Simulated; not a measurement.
# Si2Cu2Sm2, PBE with spin-orbit coupling: a self-consistent calculation at fixed positions

Program: an electronic-structure code (development build), plane waves with its own PAW datasets. The cell is a known structure type with other elements put in, at an estimated volume. It was generated, and needn't be a real material.

## Input

Lengths are in Å, energies in eV and positions fractional. Keys for the starting density, mixing and convergence are left out.

```yaml
crystal:
  lattice:
    - [4.157812, 0.0, 0.0]
    - [-2.078906, 3.600772, 0.0]
    - [0.0, 0.0, 7.787773]
  atoms:
    - { symbol: Si, position: [0.3333, 0.6667, 0.75] }
    - { symbol: Si, position: [0.6666, 0.3333, 0.25] }
    - { symbol: Cu, position: [0.3333, 0.6667, 0.25], spin: 1, spin_axis: [0.0, 0.0, 1.0] }
    - { symbol: Cu, position: [0.6666, 0.3333, 0.75], spin: -1, spin_axis: [0.0, 0.0, 1.0] }
    - { symbol: Sm, position: [0.0, 0.0, 0.0], spin: 5, spin_axis: [0.0, 0.0, 1.0] }
    - { symbol: Sm, position: [0.0, 0.0, 0.5], spin: -5, spin_axis: [0.0, 0.0, 1.0] }
kpoints:
  mp_grid: { grid: [5, 5, 3], shift: [0.0, 0.0, 0.0] }
magnetization:
  noncollinear: true
  spin_orbit: true
scf:
  occupations: { method: fermi_dirac, width: 0.0239 }
hamiltonian:
  pseudopotentials: { kind: paw_fr }
  xc: pbe
basis:
  ecutwfc: 420
```

## Result

- Free energy: -31031.7698 eV per cell, -5171.9616 eV per atom (its zero depends on the PAW datasets)
- Energy extrapolated to zero smearing: -31031.7431 eV per cell
- Valence electrons: 78
- k-points at the start of the run: 45
- Spin: spinor wavefunctions
- Total spin moment of the cell: about (0.0, 0.0, 0.0) μB

Electrons near each atom are the smooth valence density's integral over a sphere (radii in Å: Si 1.40, Cu 1.40, Sm 1.40). The spheres may overlap, only waves up to 11 Å⁻¹ are summed, and the values aren't ionic charges. The spin moments are the program's own, under a smooth weight round each atom that overlaps its neighbours', so an atom can show some of a neighbour's spin and they needn't add up to the total.

| Atom | Electrons | Spin moment (x, y, z), μB |
|---|---|---|
| Si 1 | 3.42 | 0.00, 0.00, 0.00 |
| Si 2 | 3.42 | 0.00, 0.00, 0.00 |
| Cu 3 | 18.73 | 0.00, 0.00, 0.00 |
| Cu 4 | 18.73 | 0.00, 0.00, 0.00 |
| Sm 5 | 13.77 | 0.00, 0.00, 5.12 |
| Sm 6 | 13.77 | 0.00, 0.00, -5.12 |

Long-wave Fourier components of the smooth valence density, as its integral over the cell times exp(-iG·r), in electrons:

| h k l | d, Å | Re | Im |
|---|---|---|---|
| 0 0 2 | 3.894 | -14.5 | 0.00 |
| 0 1 0 | 3.601 | 2.98 | 0.00 |
| 1 0 0 | 3.601 | 2.97 | -0.01 |
| 1 -1 0 | 3.601 | 2.97 | -0.01 |
| 0 1 1 | 3.268 | 23.7 | 0.00 |
| 0 1 -1 | 3.268 | -23.7 | 0.00 |
| 1 0 1 | 3.268 | -23.7 | -0.01 |
| 1 0 -1 | 3.268 | 23.7 | 0.01 |
| 1 -1 1 | 3.268 | 23.7 | 0.01 |
| 1 -1 -1 | 3.268 | -23.7 | -0.01 |
| 0 1 2 | 2.644 | 29.6 | 0.00 |
| 0 1 -2 | 2.644 | 29.6 | 0.00 |
| 1 0 2 | 2.644 | 29.6 | 0.00 |
| 1 0 -2 | 2.644 | 29.6 | 0.00 |

This state isn't known to be the ground state. An open f shell has many self-consistent states, and a run often ends in a higher one.
